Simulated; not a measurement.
# Lu4Se8Mg2, PBE: a self-consistent calculation at fixed positions

Program: an electronic-structure code (development build), plane waves with its own PAW datasets. The cell is disordered. It was generated, and needn't be a real material.

## Input

Lengths are in Å, energies in eV and positions fractional. Keys for the starting density, mixing and convergence are left out.

```yaml
crystal:
  lattice:
    - [7.616794, 0.8328, 0.496805]
    - [0.498305, 9.220715, -1.513829]
    - [-0.127559, 0.796531, 5.679319]
  atoms:
    - { symbol: Lu, position: [0.508384, 0.17563, 0.722514] }
    - { symbol: Lu, position: [0.967889, 0.202375, 0.063039] }
    - { symbol: Lu, position: [0.672666, 0.519611, 0.751356] }
    - { symbol: Lu, position: [0.15918, 0.526982, 0.110325] }
    - { symbol: Se, position: [0.561933, 0.307256, 0.226554] }
    - { symbol: Se, position: [0.909802, 0.779791, 0.673421] }
    - { symbol: Se, position: [0.749573, 0.644739, 0.250875] }
    - { symbol: Se, position: [0.55298, 0.839684, 0.578172] }
    - { symbol: Se, position: [0.294787, 0.811056, 0.219655] }
    - { symbol: Se, position: [0.505433, 0.016675, 0.202106] }
    - { symbol: Se, position: [0.855685, 0.897157, 0.123906] }
    - { symbol: Se, position: [0.273631, 0.676338, 0.643106] }
    - { symbol: Mg, position: [0.156299, 0.048205, 0.52947] }
    - { symbol: Mg, position: [0.119812, 0.369061, 0.605521] }
kpoints:
  mp_grid: { grid: [3, 2, 3], shift: [0.0, 0.5, 0.0] }
magnetization:
  spin_polarized: false
scf:
  occupations: { method: fermi_dirac }
  lower_state_search: "off"
hamiltonian:
  pseudopotentials: { kind: paw }
  xc: pbe
basis:
  ecutwfc: 420
```

## Result

- Free energy: -106531.1372 eV per cell, -7609.3669 eV per atom (its zero depends on the PAW datasets)
- Energy extrapolated to zero smearing: -106530.9596 eV per cell
- Valence electrons: 248
- k-points at the start of the run: 9
- Spin: not polarised

Electrons near each atom are the smooth valence density's integral over a sphere (radii in Å: Lu 1.40, Se 1.40, Mg 1.40). The spheres may overlap, only waves up to 11 Å⁻¹ are summed, and the values aren't ionic charges.

| Atom | Electrons |
|---|---|
| Lu 1 | 22.63 |
| Lu 2 | 22.61 |
| Lu 3 | 22.57 |
| Lu 4 | 22.62 |
| Se 5 | 14.84 |
| Se 6 | 14.72 |
| Se 7 | 14.87 |
| Se 8 | 14.86 |
| Se 9 | 14.87 |
| Se 10 | 14.84 |
| Se 11 | 14.77 |
| Se 12 | 14.81 |
| Mg 13 | 8.77 |
| Mg 14 | 8.83 |

Long-wave Fourier components of the smooth valence density, as its integral over the cell times exp(-iG·r), in electrons:

| h k l | d, Å | Re | Im |
|---|---|---|---|
| 0 1 0 | 9.248 | -4.15 | 14.4 |
| 1 0 0 | 7.578 | -14.2 | 9.42 |
| 1 1 0 | 6.350 | -12.7 | 9.30 |
| 0 0 1 | 5.724 | 9.11 | -7.20 |
| 1 -1 0 | 5.471 | -12.9 | -5.68 |
| 0 1 -1 | 4.941 | -9.99 | -9.00 |
| 0 1 1 | 4.796 | -4.22 | -37.1 |
| 1 0 1 | 4.709 | 19.6 | -6.35 |
| 0 2 0 | 4.624 | -16.2 | -15.0 |
| 1 0 -1 | 4.438 | 35.8 | 23.1 |
| 1 1 1 | 4.313 | 13.4 | 11.5 |
| 1 2 0 | 4.242 | -7.33 | -1.27 |
| 1 1 -1 | 4.192 | 9.64 | 11.5 |
| 1 -1 1 | 4.088 | 16.7 | 34.5 |

This state isn't known to be the ground state.
